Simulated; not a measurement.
# HoNaS2, PBE with spin-orbit coupling: a self-consistent calculation at fixed positions

Program: an electronic-structure code (development build), plane waves with its own PAW datasets. The cell is a known structure type with other elements put in, at an estimated volume. It was generated, and needn't be a real material.

## Input

Lengths are in Å, energies in eV and positions fractional. Keys for the starting density, mixing and convergence are left out.

```yaml
crystal:
  lattice:
    - [3.92205081, 0.0, 0.0]
    - [-1.96102491, 3.39659849, 0.0]
    - [-1.96102491, 1.13219917, 6.5582042]
  atoms:
    - { symbol: Ho, position: [0.5, 0.5, 0.5], spin: 4, spin_axis: [0.76899, 0.27067, 0.57913] }
    - { symbol: Na, position: [0.0, 0.0, 0.0] }
    - { symbol: S, position: [0.2426, 0.7574, 0.7278] }
    - { symbol: S, position: [0.7574, 0.2426, 0.2722] }
kpoints:
  mp_grid: { grid: [5, 5, 3], shift: [0.0, 0.0, 0.0] }
magnetization:
  noncollinear: true
  spin_orbit: true
scf:
  occupations: { method: fermi_dirac }
hamiltonian:
  pseudopotentials: { kind: paw_fr }
  xc: pbe
basis:
  ecutwfc: 420
```

## Result

- Free energy: -14630.0788 eV per cell, -3657.5197 eV per atom (its zero depends on the PAW datasets)
- Energy extrapolated to zero smearing: -14630.0685 eV per cell
- Valence electrons: 42
- k-points at the start of the run: 38
- Spin: spinor wavefunctions
- Total spin moment of the cell: about (3.1, -1.9, 0.9) μB

Electrons near each atom are the smooth valence density's integral over a sphere (radii in Å: Ho 1.40, Na 1.40, S 1.32). The spheres may overlap, only waves up to 11 Å⁻¹ are summed, and the values aren't ionic charges. The spin moments are the program's own, under a smooth weight round each atom that overlaps its neighbours', so an atom can show some of a neighbour's spin and they needn't add up to the total.

| Atom | Electrons | Spin moment (x, y, z), μB |
|---|---|---|
| Ho 1 | 18.84 | 2.87, -1.82, 0.83 |
| Na 2 | 8.28 | 0.00, 0.00, 0.00 |
| S 3 | 5.42 | 0.04, -0.02, 0.01 |
| S 4 | 5.42 | 0.04, -0.02, 0.01 |

Long-wave Fourier components of the smooth valence density, as its integral over the cell times exp(-iG·r), in electrons:

| h k l | d, Å | Re | Im |
|---|---|---|---|
| 0 0 1 | 6.558 | -11.8 | 0.00 |
| 0 1 0 | 3.347 | -7.14 | 0.00 |
| 1 0 0 | 3.347 | -7.14 | 0.00 |
| 1 -1 -1 | 3.347 | -7.14 | 0.00 |
| 0 0 2 | 3.279 | 15.2 | 0.00 |
| 0 1 1 | 3.211 | 14.9 | 0.00 |
| 1 0 -1 | 3.211 | 14.9 | 0.00 |
| 1 -1 0 | 3.211 | 14.9 | 0.00 |
| 0 1 -1 | 2.795 | 23.9 | 0.00 |
| 1 0 1 | 2.795 | 23.9 | 0.00 |
| 1 -1 -2 | 2.795 | 23.9 | 0.00 |
| 0 1 2 | 2.571 | -4.82 | 0.00 |
| 1 0 -2 | 2.571 | -4.82 | 0.00 |
| 1 -1 1 | 2.571 | -4.82 | 0.00 |

This state isn't known to be the ground state. An open f shell has many self-consistent states, and a run often ends in a higher one.
